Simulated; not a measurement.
# O2AgCu, PBE0: a self-consistent calculation at fixed positions

Program: an electronic-structure code (development build), plane waves with its own PAW datasets. The cell is strained, with displaced atoms. It was generated, and needn't be a real material.

## Input

Lengths are in Å, energies in eV and positions fractional. Keys for the starting density, mixing and convergence are left out.

```yaml
crystal:
  lattice:
    - [-0.007501, 2.805163, -0.000357]
    - [3.04962, -1.410694, -0.009348]
    - [1.835864, -0.004134, -5.5897]
  atoms:
    - { symbol: O, position: [0.165901, 0.295711, 0.29058] }
    - { symbol: O, position: [0.846267, 0.731381, 0.667361] }
    - { symbol: Ag, position: [0.940761, 0.950166, 0.978471] }
    - { symbol: Cu, position: [0.481961, 0.98041, 0.521917], spin: 1.0 }
kpoints:
  mp_grid: { grid: [4, 4, 2], shift: [0, 0, 0] }
magnetization:
  spin_polarized: true
scf:
  occupations: { method: cold, width: 0.2311 }
hamiltonian:
  pseudopotentials: { kind: paw }
  xc: pbe0
basis:
  ecutwfc: 420
```

## Result

The hybrid ran on the mesh above. Its free energy and density were then corrected to a 7×6×3 mesh, by adding the change that a PBE run showed between the two meshes.

- Free energy: -15346.8490 eV per cell, -3836.7122 eV per atom (its zero depends on the PAW datasets)
- Valence electrons: 50
- k-points at the start of the run: 20
- Spin: collinear, with every site's spin moment under 0.01 μB

Electrons near each atom are the smooth valence density's integral over a sphere (radii in Å: O 0.95, Ag 1.40, Cu 1.40). The spheres may overlap, only waves up to 11 Å⁻¹ are summed, and the values aren't ionic charges.

| Atom | Electrons |
|---|---|
| O 1 | 5.54 |
| O 2 | 5.87 |
| Ag 3 | 17.97 |
| Cu 4 | 20.13 |

Long-wave Fourier components of the smooth valence density, as the integral over the cell of the density times exp(-iG·r), in electrons:

| h k l | d, Å | Re | Im |
|---|---|---|---|
| 0 0 1 | 5.584 | -4.75 | 4.03 |
| 0 1 1 | 2.979 | -10.3 | 5.31 |
| 0 1 0 | 2.891 | 24.0 | 5.70 |
| 0 0 2 | 2.792 | 19.1 | -2.13 |
| 1 -1 0 | 2.529 | 3.36 | 0.98 |
| 1 0 0 | 2.519 | 1.26 | 2.39 |
| 1 -1 -1 | 2.433 | 16.5 | 1.40 |
| 0 1 2 | 2.426 | 27.7 | 5.01 |
| 1 0 1 | 2.424 | 14.8 | 4.14 |
| 0 1 -1 | 2.289 | 4.57 | -2.98 |
| 1 -1 1 | 2.193 | 23.9 | 0.55 |
| 1 0 -1 | 2.186 | 24.8 | 4.53 |
| 1 -1 -2 | 2.018 | -2.78 | -4.70 |
| 1 0 2 | 2.013 | -3.18 | 7.18 |

This state isn't known to be the ground state.
